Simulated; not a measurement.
# CsIO3, a composed functional: a self-consistent calculation at fixed positions

Program: an electronic-structure code (development build), plane waves with its own PAW datasets. The cell matches entry 1010900 of the Crystallography Open Database, at 0.993 times its volume per atom.

## Input

Lengths are in Å, energies in eV and positions fractional. Keys for the starting density, mixing and convergence are left out.

```yaml
crystal:
  lattice:
    - [4.651734, 0.0, 0.0]
    - [0.0, 4.651734, 0.0]
    - [0.0, 0.0, 4.651734]
  atoms:
    - { symbol: Cs, position: [0.0, 0.0, 0.0] }
    - { symbol: I, position: [0.5, 0.5, 0.5] }
    - { symbol: O, position: [0.0, 0.0, 0.5] }
    - { symbol: O, position: [0.5, 0.0, 0.0] }
    - { symbol: O, position: [0.0, 0.5, 0.0] }
kpoints:
  mp_grid: { grid: [2, 2, 2], shift: [0, 0, 0] }
magnetization:
  spin_polarized: false
scf:
  occupations: { method: fermi_dirac, width: 0.0672 }
hamiltonian:
  pseudopotentials: { kind: paw }
  xc:
    exchange: pbe
    correlation: pbe
    exx: { coeff: 0.25, omega: 0.172 }
basis:
  ecutwfc: 420
```

## Result

The hybrid ran on the mesh above. Its free energy and density were then corrected to a 4×4×4 mesh, by adding the change that a PBE run showed between the two meshes.

- Free energy: -14879.3020 eV per cell, -2975.8604 eV per atom (its zero depends on the PAW datasets)
- Valence electrons: 44
- k-points at the start of the run: 4
- Spin: not polarised

Electrons near each atom are the smooth valence density's integral over a sphere (radii in Å: Cs 1.40, I 1.40, O 0.95). The spheres may overlap, only waves up to 11 Å⁻¹ are summed, and the values aren't ionic charges.

| Atom | Electrons |
|---|---|
| Cs 1 | 6.73 |
| I 2 | 14.64 |
| O 3 | 5.38 |
| O 4 | 5.38 |
| O 5 | 5.38 |

Long-wave Fourier components of the smooth valence density, as its integral over the cell times exp(-iG·r), in electrons:

| h k l | d, Å | Re | Im |
|---|---|---|---|
| 0 0 1 | 4.652 | -2.46 | 0.00 |
| 0 1 0 | 4.652 | -2.46 | 0.00 |
| 1 0 0 | 4.652 | -2.46 | 0.00 |
| 0 1 1 | 3.289 | 9.41 | 0.00 |
| 0 1 -1 | 3.289 | 9.41 | 0.00 |
| 1 0 1 | 3.289 | 9.41 | 0.00 |
| 1 0 -1 | 3.289 | 9.41 | 0.00 |
| 1 1 0 | 3.289 | 9.41 | 0.00 |
| 1 -1 0 | 3.289 | 9.41 | 0.00 |
| 1 1 1 | 2.686 | -19.0 | 0.00 |
| 1 1 -1 | 2.686 | -19.0 | 0.00 |
| 1 -1 1 | 2.686 | -19.0 | 0.00 |
| 1 -1 -1 | 2.686 | -19.0 | 0.00 |
| 0 0 2 | 2.326 | 19.7 | 0.00 |

This state isn't known to be the ground state.
